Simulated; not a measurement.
# Cs4O8Na2As, r2SCAN: a self-consistent calculation at fixed positions

Program: an electronic-structure code (development build), plane waves with its own PAW datasets. The cell is a crystal's, with a point defect. It was generated, and needn't be a real material.

## Input

Lengths are in Å, energies in eV and positions fractional. Keys for the starting density, mixing and convergence are left out.

```yaml
crystal:
  lattice:
    - [8.489718, -0.031384, -0.026097]
    - [-0.023351, 6.187528, 0.022191]
    - [-0.233757, 0.022607, 5.880338]
  atoms:
    - { symbol: Cs, position: [0.511862, 0.770124, 0.274848] }
    - { symbol: Cs, position: [0.502565, 0.256042, 0.751747] }
    - { symbol: O, position: [0.176825, 0.752835, 0.049379] }
    - { symbol: O, position: [0.818377, 0.282239, 0.944684] }
    - { symbol: Cs, position: [0.178865, 0.211008, 0.170173] }
    - { symbol: Cs, position: [0.823755, 0.755782, 0.831078] }
    - { symbol: Na, position: [0.016449, 0.758716, 0.352579] }
    - { symbol: Na, position: [0.98227, 0.231585, 0.668448] }
    - { symbol: O, position: [0.187435, 0.510415, 0.63717] }
    - { symbol: O, position: [0.812463, 0.028613, 0.37722] }
    - { symbol: O, position: [0.826971, 0.483072, 0.353129] }
    - { symbol: O, position: [0.166218, 0.959845, 0.648537] }
    - { symbol: O, position: [0.451753, 0.747332, 0.803415] }
    - { symbol: O, position: [0.557243, 0.27839, 0.186486] }
    - { symbol: As, position: [0.755366, 0.279327, 0.20808] }
kpoints:
  mp_grid: { grid: [2, 3, 3], shift: [0.5, 0.5, 0.0] }
magnetization:
  spin_polarized: false
scf:
  occupations: { method: cold, width: 0.0276 }
  lower_state_search: "off"
hamiltonian:
  pseudopotentials: { kind: paw }
  xc: r2scan
basis:
  ecutwfc: 500
```

## Result

- Free energy: -35125.9424 eV per cell, -2341.7295 eV per atom (its zero depends on the PAW datasets)
- Energy extrapolated to zero smearing: -35125.9418 eV per cell
- Valence electrons: 117
- k-points at the start of the run: 9
- Spin: not polarised

Electrons near each atom are the smooth valence density's integral over a sphere (radii in Å: Cs 1.40, O 0.95, Na 1.40, As 1.40). The spheres may overlap, only waves up to 11 Å⁻¹ are summed, and the values aren't ionic charges.

| Atom | Electrons |
|---|---|
| Cs 1 | 6.70 |
| Cs 2 | 6.73 |
| O 3 | 5.29 |
| O 4 | 5.83 |
| Cs 5 | 6.69 |
| Cs 6 | 6.69 |
| Na 7 | 8.36 |
| Na 8 | 8.39 |
| O 9 | 5.26 |
| O 10 | 5.61 |
| O 11 | 5.84 |
| O 12 | 5.29 |
| O 13 | 5.26 |
| O 14 | 5.80 |
| As 15 | 16.75 |

Long-wave Fourier components of the smooth valence density, as its integral over the cell times exp(-iG·r), in electrons:

| h k l | d, Å | Re | Im |
|---|---|---|---|
| 1 0 0 | 8.482 | 12.8 | 15.2 |
| 0 1 0 | 6.187 | -0.97 | -12.5 |
| 0 0 1 | 5.880 | 0.12 | -11.2 |
| 1 -1 0 | 5.016 | -17.6 | -4.14 |
| 1 1 0 | 4.982 | 21.9 | -3.85 |
| 1 0 -1 | 4.932 | -27.6 | 2.64 |
| 1 0 1 | 4.738 | 6.86 | 3.16 |
| 0 1 1 | 4.278 | -8.28 | -2.94 |
| 0 1 -1 | 4.247 | 3.83 | -6.64 |
| 2 0 0 | 4.241 | -4.58 | -0.57 |
| 1 -1 -1 | 3.876 | 5.38 | -14.6 |
| 1 1 -1 | 3.837 | 0.59 | 6.07 |
| 1 1 1 | 3.765 | 11.3 | -11.9 |
| 1 -1 1 | 3.759 | -19.3 | 7.61 |

This state isn't known to be the ground state.
